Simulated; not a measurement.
# Bi2Ag2K4, RPBE: a self-consistent calculation at fixed positions

Program: an electronic-structure code (development build), plane waves with its own PAW datasets. The cell is disordered. It was generated, and needn't be a real material.

## Input

Lengths are in Å, energies in eV and positions fractional. Keys for the starting density, mixing and convergence are left out.

```yaml
crystal:
  lattice:
    - [7.310682, 0.112867, 0.195484]
    - [0.49428, 6.625932, -0.825307]
    - [0.580949, -1.359773, 6.716356]
  atoms:
    - { symbol: Bi, position: [0.183701, 0.147758, 0.552699] }
    - { symbol: Bi, position: [0.032287, 0.81687, 0.205989] }
    - { symbol: Ag, position: [0.845438, 0.238162, 0.111275] }
    - { symbol: Ag, position: [0.026299, 0.5676, 0.511424] }
    - { symbol: K, position: [0.564414, 0.88113, 0.208173] }
    - { symbol: K, position: [0.716922, 0.273343, 0.660928] }
    - { symbol: K, position: [0.409634, 0.761637, 0.692502] }
    - { symbol: K, position: [0.294721, 0.330916, 0.044905] }
kpoints:
  mp_grid: { grid: [3, 3, 3], shift: [0.5, 0.5, 0.5] }
magnetization:
  spin_polarized: false
scf:
  occupations: { method: fermi_dirac }
  lower_state_search: "off"
hamiltonian:
  pseudopotentials: { kind: paw }
  xc: rpbe
basis:
  ecutwfc: 420
```

## Result

- Free energy: -46189.5279 eV per cell, -5773.6910 eV per atom (its zero depends on the PAW datasets)
- Energy extrapolated to zero smearing: -46189.4844 eV per cell
- Valence electrons: 104
- k-points at the start of the run: 14
- Spin: not polarised

Electrons near each atom are the smooth valence density's integral over a sphere (radii in Å: Bi 1.40, Ag 1.40, K 1.40). The spheres may overlap, only waves up to 11 Å⁻¹ are summed, and the values aren't ionic charges.

| Atom | Electrons |
|---|---|
| Bi 1 | 12.88 |
| Bi 2 | 12.81 |
| Ag 3 | 17.90 |
| Ag 4 | 17.91 |
| K 5 | 7.86 |
| K 6 | 7.85 |
| K 7 | 7.84 |
| K 8 | 7.85 |

Long-wave Fourier components of the smooth valence density, as the integral over the cell of the density times exp(-iG·r), in electrons:

| h k l | d, Å | Re | Im |
|---|---|---|---|
| 1 0 0 | 7.214 | 28.3 | -4.20 |
| 0 0 1 | 6.473 | -10.2 | -14.1 |
| 0 1 0 | 6.315 | -0.16 | -10.3 |
| 0 1 -1 | 5.490 | 3.91 | -2.08 |
| 1 0 1 | 5.197 | -2.31 | 0.45 |
| 1 1 0 | 5.079 | 0.49 | -2.80 |
| 1 0 -1 | 4.511 | -18.9 | 27.3 |
| 1 -1 0 | 4.480 | -20.8 | 2.93 |
| 1 -1 1 | 4.391 | 6.53 | 13.1 |
| 1 1 -1 | 4.347 | 9.41 | 4.24 |
| 0 1 1 | 3.932 | 11.9 | -17.6 |
| 1 1 1 | 3.718 | 27.1 | 0.10 |
| 2 0 0 | 3.607 | 6.55 | -0.08 |
| 2 0 1 | 3.359 | -9.13 | 10.5 |

This state isn't known to be the ground state.
